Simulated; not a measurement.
# Yb2Pt6, PBE +U: a self-consistent calculation at fixed positions

Program: an electronic-structure code (development build), plane waves with its own PAW datasets. The cell matches entry 1539219 of the Crystallography Open Database, at 1.034 times its volume per atom.

## Input

Lengths are in Å, energies in eV and positions fractional. Keys for the starting density, mixing and convergence are left out.

```yaml
crystal:
  lattice:
    - [4.10100124, 0.0, 0.0]
    - [0.0, 4.10100124, 0.0]
    - [0.0, 0.0, 8.20200247]
  atoms:
    - { symbol: Yb, position: [0.0, 0.0, 0.0], spin: 1.0 }
    - { symbol: Yb, position: [0.0, 0.0, 0.5], spin: -1.0 }
    - { symbol: Pt, position: [0.0, 0.5, 0.25] }
    - { symbol: Pt, position: [0.0, 0.5, 0.75] }
    - { symbol: Pt, position: [0.5, 0.0, 0.25] }
    - { symbol: Pt, position: [0.5, 0.0, 0.75] }
    - { symbol: Pt, position: [0.5, 0.5, 0.0] }
    - { symbol: Pt, position: [0.5, 0.5, 0.5] }
kpoints:
  mp_grid: { grid: [5, 5, 3], shift: [0.0, 0.0, 0.0] }
magnetization:
  spin_polarized: true
scf:
  occupations: { method: fermi_dirac, width: 0.026 }
hamiltonian:
  pseudopotentials: { kind: paw }
  xc: pbe
  hubbard:
    projectors: all-electron-ortho-atomic
    sites: [{ species: Yb, l: f, u_eff: 5.69 }]
basis:
  ecutwfc: 420
```

## Result

- Free energy: -102732.6821 eV per cell, -12841.5853 eV per atom (its zero depends on the PAW datasets)
- Energy extrapolated to zero smearing: -102732.6718 eV per cell
- Valence electrons: 156
- k-points at the start of the run: 38 (the crystal's symmetry wasn't imposed)
- Spin: collinear
- Total spin moment of the cell: about 0.0 μB

Electrons near each atom are the smooth valence density's integral over a sphere (radii in Å: Yb 1.40, Pt 1.40). The spheres may overlap, only waves up to 11 Å⁻¹ are summed, and the values aren't ionic charges. The spin moments are the program's own, from other spheres that don't overlap.

| Atom | Electrons | Spin moment, μB |
|---|---|---|
| Yb 1 | 22.15 | 0.91 |
| Yb 2 | 22.15 | -0.91 |
| Pt 3 | 16.98 | 0.00 |
| Pt 4 | 16.98 | 0.00 |
| Pt 5 | 16.98 | 0.00 |
| Pt 6 | 16.98 | 0.00 |
| Pt 7 | 16.98 | 0.00 |
| Pt 8 | 16.98 | 0.00 |

Long-wave Fourier components of the smooth valence density, as its integral over the cell times exp(-iG·r), in electrons:

| h k l | d, Å | Re | Im |
|---|---|---|---|
| 0 1 0 | 4.101 | 10.9 | 0.00 |
| 1 0 0 | 4.101 | 10.9 | 0.00 |
| 0 0 2 | 4.101 | 10.9 | 0.00 |
| 1 1 0 | 2.900 | 10.8 | 0.00 |
| 1 -1 0 | 2.900 | 10.8 | 0.00 |
| 0 1 2 | 2.900 | 10.8 | 0.00 |
| 0 1 -2 | 2.900 | 10.8 | 0.00 |
| 1 0 2 | 2.900 | 10.8 | 0.00 |
| 1 0 -2 | 2.900 | 10.8 | 0.00 |
| 1 1 2 | 2.368 | 77.0 | 0.00 |
| 1 1 -2 | 2.368 | 77.0 | 0.00 |
| 1 -1 2 | 2.368 | 77.0 | 0.00 |
| 1 -1 -2 | 2.368 | 77.0 | 0.00 |
| 0 2 0 | 2.050 | 63.9 | 0.00 |

This state isn't known to be the ground state.
